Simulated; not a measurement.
# Cs2Co2Cl6, LDA: a self-consistent calculation at fixed positions

Program: an electronic-structure code (development build), plane waves with its own PAW datasets. The cell is a slab in vacuum. It was generated, and needn't be a real material.

## Input

Lengths are in Å, energies in eV and positions fractional. Keys for the starting density, mixing and convergence are left out.

```yaml
crystal:
  lattice:
    - [7.18861, 0.0, 0.0]
    - [0.244152, -6.009316, 0.0]
    - [0.0, 0.0, 21.16333655]
  atoms:
    - { symbol: Cs, position: [0.75821, 0.746785, 0.40163799] }
    - { symbol: Cs, position: [0.789421, 0.248694, 0.59836201] }
    - { symbol: Co, position: [0.26378, 0.993105, 0.49648923] }
    - { symbol: Co, position: [0.262843, 0.499374, 0.49812621] }
    - { symbol: Cl, position: [0.489871, 0.24556, 0.45666905] }
    - { symbol: Cl, position: [0.507201, 0.739667, 0.54535154] }
    - { symbol: Cl, position: [0.28438, 0.249815, 0.59330205] }
    - { symbol: Cl, position: [0.038115, 0.734625, 0.5459513] }
    - { symbol: Cl, position: [0.025314, 0.252894, 0.45504313] }
    - { symbol: Cl, position: [0.25415, 0.738859, 0.40897748] }
kpoints:
  mp_grid: { grid: [3, 3, 1], shift: [0.0, 0.0, 0.0] }
magnetization:
  spin_polarized: false
scf:
  occupations: { method: gaussian, width: 0.1044 }
  lower_state_search: "off"
hamiltonian:
  pseudopotentials: { kind: paw }
  xc: lda
efield:
  axis: 3
  dipole_correction: true
basis:
  ecutwfc: 420
```

## Result

- Free energy: -27408.3857 eV per cell, -2740.8386 eV per atom (its zero depends on the PAW datasets)
- Energy extrapolated to zero smearing: -27408.3301 eV per cell
- Valence electrons: 94
- k-points at the start of the run: 5
- Spin: not polarised

Electrons near each atom are the smooth valence density's integral over a sphere (radii in Å: Cs 1.40, Co 1.39, Cl 1.28). The spheres may overlap, only waves up to 11 Å⁻¹ are summed, and the values aren't ionic charges.

| Atom | Electrons |
|---|---|
| Cs 1 | 6.66 |
| Cs 2 | 6.66 |
| Co 3 | 16.30 |
| Co 4 | 16.44 |
| Cl 5 | 6.18 |
| Cl 6 | 6.14 |
| Cl 7 | 6.13 |
| Cl 8 | 6.17 |
| Cl 9 | 6.16 |
| Cl 10 | 6.17 |

Long-wave Fourier components of the smooth valence density, as its integral over the cell times exp(-iG·r), in electrons:

| h k l | d, Å | Re | Im |
|---|---|---|---|
| 0 0 1 | 21.163 | -86.2 | -0.34 |
| 0 0 2 | 10.582 | 66.3 | 0.79 |
| 1 0 0 | 7.183 | -2.34 | -33.0 |
| 0 0 3 | 7.054 | -42.3 | -1.39 |
| 1 0 1 | 6.802 | 2.03 | 33.2 |
| 1 0 -1 | 6.802 | 2.91 | 33.0 |
| 0 1 0 | 6.009 | -1.41 | 0.54 |
| 1 0 2 | 5.943 | -1.79 | -33.3 |
| 1 0 -2 | 5.943 | -3.75 | -33.1 |
| 0 1 1 | 5.781 | 8.49 | -0.68 |
| 0 1 -1 | 5.781 | -5.95 | -0.45 |
| 0 0 4 | 5.291 | 22.6 | 2.06 |
| 0 1 2 | 5.226 | -10.4 | 0.91 |
| 0 1 -2 | 5.226 | 8.61 | 0.29 |

This state isn't known to be the ground state.
